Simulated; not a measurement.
# Ni2O2, PBE: a self-consistent calculation at fixed positions

Program: an electronic-structure code (development build), plane waves with its own PAW datasets. The cell is a known structure type with other elements put in, at an estimated volume, with no exact symmetry. It was generated, and needn't be a real material.

## Input

Lengths are in Å, energies in eV and positions fractional. Keys for the starting density, mixing and convergence are left out.

```yaml
crystal:
  lattice:
    - [-2.027168, -0.007535, 2.027438]
    - [2.071454, 0.021585, 2.071724]
    - [0.02912, 4.152521, 0.014049]
  atoms:
    - { symbol: Ni, position: [0.936311, 0.007237, 0.015598], spin: 1.48, spin_axis: [0.0, 0.0, 1.0] }
    - { symbol: Ni, position: [0.502966, 0.550466, 0.45928], spin: 1.48, spin_axis: [1.0, 0.0, 0.0] }
    - { symbol: O, position: [0.979763, 0.939515, 0.463681] }
    - { symbol: O, position: [0.479517, 0.587196, 0.932201] }
kpoints:
  mp_grid: { grid: [6, 6, 4], shift: [0.5, 0.5, 0.5] }
magnetization:
  noncollinear: true
  spin_orbit: false
scf:
  occupations: { method: fermi_dirac }
hamiltonian:
  pseudopotentials: { kind: paw }
  xc: pbe
basis:
  ecutwfc: 420
```

## Result

The moments were held by a constraint that the input above leaves out: spin_locking {"lock_directions": true}.

- Free energy: -12810.3657 eV per cell, -3202.5914 eV per atom (its zero depends on the PAW datasets)
- Energy extrapolated to zero smearing: -12810.3154 eV per cell
- Valence electrons: 48
- k-points at the start of the run: 72
- Spin: spinor wavefunctions
- Total spin moment of the cell: about (0.0, 0.0, 1.8) μB

Electrons near each atom are the smooth valence density's integral over a sphere (radii in Å: Ni 1.38, O 0.95). The spheres may overlap, only waves up to 11 Å⁻¹ are summed, and the values aren't ionic charges. The spin moments are the program's own, under a smooth weight round each atom that overlaps its neighbours', so an atom can show some of a neighbour's spin and they needn't add up to the total.

| Atom | Electrons | Spin moment (x, y, z), μB |
|---|---|---|
| Ni 1 | 18.21 | 0.00, 0.00, 1.41 |
| Ni 2 | 18.40 | 0.01, 0.00, 0.02 |
| O 3 | 5.77 | 0.01, 0.00, 0.20 |
| O 4 | 5.72 | 0.00, 0.00, 0.39 |

Long-wave Fourier components of the smooth valence density, as its integral over the cell times exp(-iG·r), in electrons:

| h k l | d, Å | Re | Im |
|---|---|---|---|
| 0 0 1 | 4.152 | 0.10 | -4.40 |
| 0 1 0 | 2.929 | 0.95 | 7.49 |
| 1 0 0 | 2.867 | -1.09 | 5.40 |
| 0 1 1 | 2.410 | 17.1 | -4.16 |
| 0 1 -1 | 2.377 | 16.2 | -3.33 |
| 1 0 -1 | 2.365 | 14.7 | 3.90 |
| 1 0 1 | 2.353 | 16.3 | 3.11 |
| 0 0 2 | 2.076 | 24.9 | 6.92 |
| 1 1 0 | 2.049 | 25.7 | 0.43 |
| 1 -1 0 | 2.049 | 25.3 | 8.92 |
| 1 -1 -1 | 1.848 | -1.23 | 6.53 |
| 1 1 1 | 1.842 | 0.36 | 1.54 |
| 1 1 -1 | 1.833 | -0.16 | 7.06 |
| 1 -1 1 | 1.827 | -0.59 | 0.57 |
